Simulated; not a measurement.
# CeB6, r2SCAN: a self-consistent calculation at fixed positions

Program: an electronic-structure code (development build), plane waves with its own PAW datasets. The cell matches entry 2103134 of the Crystallography Open Database, at 1.011 times its volume per atom.

## Input

Lengths are in Å, energies in eV and positions fractional. Keys for the starting density, mixing and convergence are left out.

```yaml
crystal:
  lattice:
    - [4.15365043, 0.0, 0.0]
    - [0.0, 4.15365043, 0.0]
    - [0.0, 0.0, 4.15365043]
  atoms:
    - { symbol: Ce, position: [0.5, 0.5, 0.5], spin: 1.0 }
    - { symbol: B, position: [0.0, 0.0, 0.2972] }
    - { symbol: B, position: [0.0, 0.0, 0.7028] }
    - { symbol: B, position: [0.2972, 0.0, 0.0] }
    - { symbol: B, position: [0.7028, 0.0, 0.0] }
    - { symbol: B, position: [0.0, 0.2972, 0.0] }
    - { symbol: B, position: [0.0, 0.7028, 0.0] }
kpoints:
  mp_grid: { grid: [4, 4, 4], shift: [0.0, 0.0, 0.0] }
magnetization:
  spin_polarized: true
scf:
  occupations: { method: fermi_dirac }
hamiltonian:
  pseudopotentials: { kind: paw }
  xc: r2scan
basis:
  ecutwfc: 500
```

## Result

- Free energy: -7533.1525 eV per cell, -1076.1646 eV per atom (its zero depends on the PAW datasets)
- Energy extrapolated to zero smearing: -7533.1201 eV per cell
- Valence electrons: 30
- k-points at the start of the run: 36 (the crystal's symmetry wasn't imposed)
- Spin: collinear
- Total spin moment of the cell: about 1.2 μB

Electrons near each atom are the smooth valence density's integral over a sphere (radii in Å: Ce 1.40, B 1.15). The spheres may overlap, only waves up to 11 Å⁻¹ are summed, and the values aren't ionic charges. The spin moments are the program's own, from other spheres that don't overlap.

| Atom | Electrons | Spin moment, μB |
|---|---|---|
| Ce 1 | 9.28 | 1.05 |
| B 2 | 3.62 | 0.00 |
| B 3 | 3.62 | 0.00 |
| B 4 | 3.62 | 0.00 |
| B 5 | 3.62 | 0.00 |
| B 6 | 3.62 | 0.00 |
| B 7 | 3.62 | 0.00 |

Long-wave Fourier components of the smooth valence density, as its integral over the cell times exp(-iG·r), in electrons:

| h k l | d, Å | Re | Im |
|---|---|---|---|
| 0 1 1 | 2.937 | 5.53 | 0.00 |
| 0 1 -1 | 2.937 | 5.53 | 0.00 |
| 1 0 1 | 2.937 | 5.53 | 0.00 |
| 1 0 -1 | 2.937 | 5.53 | 0.00 |
| 1 1 0 | 2.937 | 5.53 | 0.00 |
| 1 -1 0 | 2.937 | 5.53 | 0.00 |
| 1 1 1 | 2.398 | -4.60 | 0.00 |
| 1 1 -1 | 2.398 | -4.60 | 0.00 |
| 1 -1 1 | 2.398 | -4.60 | 0.00 |
| 1 -1 -1 | 2.398 | -4.62 | 0.00 |
| 0 0 2 | 2.077 | 3.30 | 0.00 |
| 0 2 0 | 2.077 | 3.30 | 0.00 |
| 2 0 0 | 2.077 | 3.30 | 0.00 |
| 0 1 2 | 1.858 | -1.15 | 0.00 |

This state isn't known to be the ground state. An open f shell has many self-consistent states, and a run often ends in a higher one.
